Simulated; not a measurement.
# W2Cu2O8, PBE: a self-consistent calculation at fixed positions

Program: an electronic-structure code (development build), plane waves with its own PAW datasets. The cell matches entry 4000808 of the Crystallography Open Database, at 1.048 times its volume per atom.

## Input

Lengths are in Å, energies in eV and positions fractional. Keys for the starting density, mixing and convergence are left out.

```yaml
crystal:
  lattice:
    - [4.76880276, 0.0, 0.0]
    - [0.72909357, 5.87863876, 0.0]
    - [-0.20653639, -0.11721402, 4.94694979]
  atoms:
    - { symbol: W, position: [0.02109, 0.17346, 0.25401] }
    - { symbol: W, position: [0.97891, 0.82654, 0.74599] }
    - { symbol: Cu, position: [0.4956, 0.6596, 0.2456] }
    - { symbol: Cu, position: [0.5044, 0.3404, 0.7544] }
    - { symbol: O, position: [0.251, 0.3543, 0.426] }
    - { symbol: O, position: [0.749, 0.6457, 0.574] }
    - { symbol: O, position: [0.217, 0.8825, 0.43] }
    - { symbol: O, position: [0.783, 0.1175, 0.57] }
    - { symbol: O, position: [0.734, 0.3803, 0.096] }
    - { symbol: O, position: [0.266, 0.6197, 0.904] }
    - { symbol: O, position: [0.783, 0.9075, 0.053] }
    - { symbol: O, position: [0.217, 0.0925, 0.947] }
kpoints:
  mp_grid: { grid: [4, 3, 4], shift: [0.5, 0.0, 0.0] }
magnetization:
  spin_polarized: true
scf:
  occupations: { method: gaussian, width: 0.1181 }
hamiltonian:
  pseudopotentials: { kind: paw }
  xc: pbe
basis:
  ecutwfc: 420
```

## Result

- Free energy: -38558.6585 eV per cell, -3213.2215 eV per atom (its zero depends on the PAW datasets)
- Energy extrapolated to zero smearing: -38558.6583 eV per cell
- Valence electrons: 114
- k-points at the start of the run: 24 (the crystal's symmetry wasn't imposed)
- Spin: collinear
- Total spin moment of the cell: about 0.0 μB

Electrons near each atom are the smooth valence density's integral over a sphere (radii in Å: W 1.40, Cu 1.40, O 0.95). The spheres may overlap, only waves up to 11 Å⁻¹ are summed, and the values aren't ionic charges. The spin moments are the program's own, from other spheres that don't overlap.

| Atom | Electrons | Spin moment, μB |
|---|---|---|
| W 1 | 13.38 | 0.00 |
| W 2 | 13.38 | 0.00 |
| Cu 3 | 18.68 | -0.58 |
| Cu 4 | 18.68 | 0.58 |
| O 5 | 5.74 | 0.05 |
| O 6 | 5.74 | -0.05 |
| O 7 | 5.74 | -0.05 |
| O 8 | 5.74 | 0.05 |
| O 9 | 5.73 | 0.01 |
| O 10 | 5.73 | -0.01 |
| O 11 | 5.73 | 0.00 |
| O 12 | 5.73 | 0.00 |

Long-wave Fourier components of the smooth valence density, as its integral over the cell times exp(-iG·r), in electrons:

| h k l | d, Å | Re | Im |
|---|---|---|---|
| 0 1 0 | 5.877 | -5.58 | 0.00 |
| 0 0 1 | 4.947 | 0.10 | 0.00 |
| 1 0 0 | 4.729 | -9.88 | 0.00 |
| 1 1 0 | 3.926 | 28.1 | 0.00 |
| 0 1 -1 | 3.830 | -8.11 | 0.00 |
| 0 1 1 | 3.741 | 8.15 | 0.00 |
| 1 0 -1 | 3.486 | 0.98 | 0.00 |
| 1 -1 0 | 3.483 | 28.9 | 0.00 |
| 1 0 1 | 3.354 | -4.66 | 0.00 |
| 1 1 -1 | 3.149 | 41.3 | 0.00 |
| 1 1 1 | 3.006 | -35.1 | 0.00 |
| 0 2 0 | 2.938 | -17.4 | 0.00 |
| 1 -1 -1 | 2.867 | -33.0 | 0.00 |
| 1 -1 1 | 2.829 | 31.7 | 0.00 |

This state isn't known to be the ground state.
